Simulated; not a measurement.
# PrPt3, r2SCAN: a self-consistent calculation at fixed positions

Program: an electronic-structure code (development build), plane waves with its own PAW datasets. The cell is a known structure type with other elements put in, at an estimated volume. It was generated, and needn't be a real material.

## Input

Lengths are in Å, energies in eV and positions fractional. Keys for the starting density, mixing and convergence are left out.

```yaml
crystal:
  lattice:
    - [4.236189, 0.0, 0.0]
    - [0.0, 4.236189, 0.0]
    - [0.0, 0.0, 4.236189]
  atoms:
    - { symbol: Pr, position: [0.0, 0.0, 0.0] }
    - { symbol: Pt, position: [0.0, 0.5, 0.5] }
    - { symbol: Pt, position: [0.5, 0.0, 0.5] }
    - { symbol: Pt, position: [0.5, 0.5, 0.0] }
kpoints:
  mp_grid: { grid: [4, 4, 4], shift: [0.5, 0.5, 0.5] }
magnetization:
  spin_polarized: false
scf:
  occupations: { method: cold, width: 0.0428 }
  lower_state_search: "off"
hamiltonian:
  pseudopotentials: { kind: paw }
  xc: r2scan
basis:
  ecutwfc: 500
```

## Result

- Free energy: -44561.5208 eV per cell, -11140.3802 eV per atom (its zero depends on the PAW datasets)
- Energy extrapolated to zero smearing: -44561.5203 eV per cell
- Valence electrons: 67
- k-points at the start of the run: 4
- Spin: not polarised

Electrons near each atom are the smooth valence density's integral over a sphere (radii in Å: Pr 1.40, Pt 1.40). The spheres may overlap, only waves up to 11 Å⁻¹ are summed, and the values aren't ionic charges.

| Atom | Electrons |
|---|---|
| Pr 1 | 10.50 |
| Pt 2 | 16.93 |
| Pt 3 | 16.93 |
| Pt 4 | 16.93 |

Long-wave Fourier components of the smooth valence density, as its integral over the cell times exp(-iG·r), in electrons:

| h k l | d, Å | Re | Im |
|---|---|---|---|
| 0 0 1 | 4.236 | -5.70 | 0.00 |
| 0 1 0 | 4.236 | -5.70 | 0.00 |
| 1 0 0 | 4.236 | -5.70 | 0.00 |
| 0 1 1 | 2.995 | -5.36 | 0.00 |
| 0 1 -1 | 2.995 | -5.36 | 0.00 |
| 1 0 1 | 2.995 | -5.36 | 0.00 |
| 1 0 -1 | 2.995 | -5.36 | 0.00 |
| 1 1 0 | 2.995 | -5.36 | 0.00 |
| 1 -1 0 | 2.995 | -5.36 | 0.00 |
| 1 1 1 | 2.446 | 29.9 | 0.00 |
| 1 1 -1 | 2.446 | 29.9 | 0.00 |
| 1 -1 1 | 2.446 | 29.9 | 0.00 |
| 1 -1 -1 | 2.446 | 29.9 | 0.00 |
| 0 0 2 | 2.118 | 23.8 | 0.00 |

A later search on this cell and these settings reached a state 2.5 meV per atom lower, so the state above isn't the ground state.
